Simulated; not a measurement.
# Y2Si2O7, a composed functional: a self-consistent calculation at fixed positions

Program: an electronic-structure code (development build), plane waves with its own PAW datasets. The cell matches entry 2013549 of the Crystallography Open Database, at 1.042 times its volume per atom.

## Input

Lengths are in Å, energies in eV and positions fractional. Keys for the starting density, mixing and convergence are left out.

```yaml
crystal:
  lattice:
    - [3.48241412, 4.54243359, 0.0]
    - [3.48241412, -4.54243359, 0.0]
    - [0.97229371, 0.0, -4.68266095]
  atoms:
    - { symbol: "Y", position: [0.30621, 0.69379, 0.0] }
    - { symbol: "Y", position: [0.69379, 0.30621, 0.0] }
    - { symbol: Si, position: [0.21759, 0.21759, 0.5868] }
    - { symbol: Si, position: [0.78241, 0.78241, 0.4132] }
    - { symbol: O, position: [0.0, 0.0, 0.5] }
    - { symbol: O, position: [0.3794, 0.3794, 0.2847] }
    - { symbol: O, position: [0.6206, 0.6206, 0.7153] }
    - { symbol: O, position: [0.38491, 0.08649, 0.7774] }
    - { symbol: O, position: [0.91351, 0.61509, 0.2226] }
    - { symbol: O, position: [0.61509, 0.91351, 0.2226] }
    - { symbol: O, position: [0.08649, 0.38491, 0.7774] }
kpoints:
  mp_grid: { grid: [4, 4, 4], shift: [0.5, 0.5, 0.5] }
magnetization:
  spin_polarized: false
scf:
  occupations: { method: gaussian, width: 0.0315 }
  lower_state_search: "off"
hamiltonian:
  pseudopotentials: { kind: paw }
  xc:
    exchange: { pbe: { weight: 1.0, kappa: 0.61, mu: 0.2702 } }
    correlation: pbe
basis:
  ecutwfc: 420
```

## Result

- Free energy: -13036.2096 eV per cell, -1185.1100 eV per atom (its zero depends on the PAW datasets)
- Energy extrapolated to zero smearing: -13036.2096 eV per cell
- Valence electrons: 72
- k-points at the start of the run: 20
- Spin: not polarised

Electrons near each atom are the smooth valence density's integral over a sphere (radii in Å: Y 1.40, Si 1.40, O 0.95). The spheres may overlap, only waves up to 11 Å⁻¹ are summed, and the values aren't ionic charges.

| Atom | Electrons |
|---|---|
| Y 1 | 8.92 |
| Y 2 | 8.92 |
| Si 3 | 6.84 |
| Si 4 | 6.84 |
| O 5 | 5.94 |
| O 6 | 5.86 |
| O 7 | 5.86 |
| O 8 | 5.84 |
| O 9 | 5.84 |
| O 10 | 5.84 |
| O 11 | 5.84 |

Long-wave Fourier components of the smooth valence density, as its integral over the cell times exp(-iG·r), in electrons:

| h k l | d, Å | Re | Im |
|---|---|---|---|
| 0 1 0 | 5.454 | -6.12 | 0.00 |
| 1 0 0 | 5.454 | -6.12 | 0.00 |
| 0 0 1 | 4.683 | 7.58 | 0.00 |
| 1 -1 0 | 4.542 | 2.55 | 0.00 |
| 0 1 1 | 3.878 | -1.80 | 0.00 |
| 1 0 1 | 3.878 | -1.80 | 0.00 |
| 1 1 0 | 3.410 | -4.40 | 0.00 |
| 0 1 -1 | 3.298 | -13.4 | 0.00 |
| 1 0 -1 | 3.298 | -13.4 | 0.00 |
| 1 -1 1 | 3.260 | -18.4 | 0.00 |
| 1 -1 -1 | 3.260 | -18.4 | 0.00 |
| 1 1 1 | 3.069 | 17.1 | 0.00 |
| 1 -2 0 | 2.768 | 5.23 | 0.00 |
| 2 -1 0 | 2.768 | 5.23 | 0.00 |

This state isn't known to be the ground state.
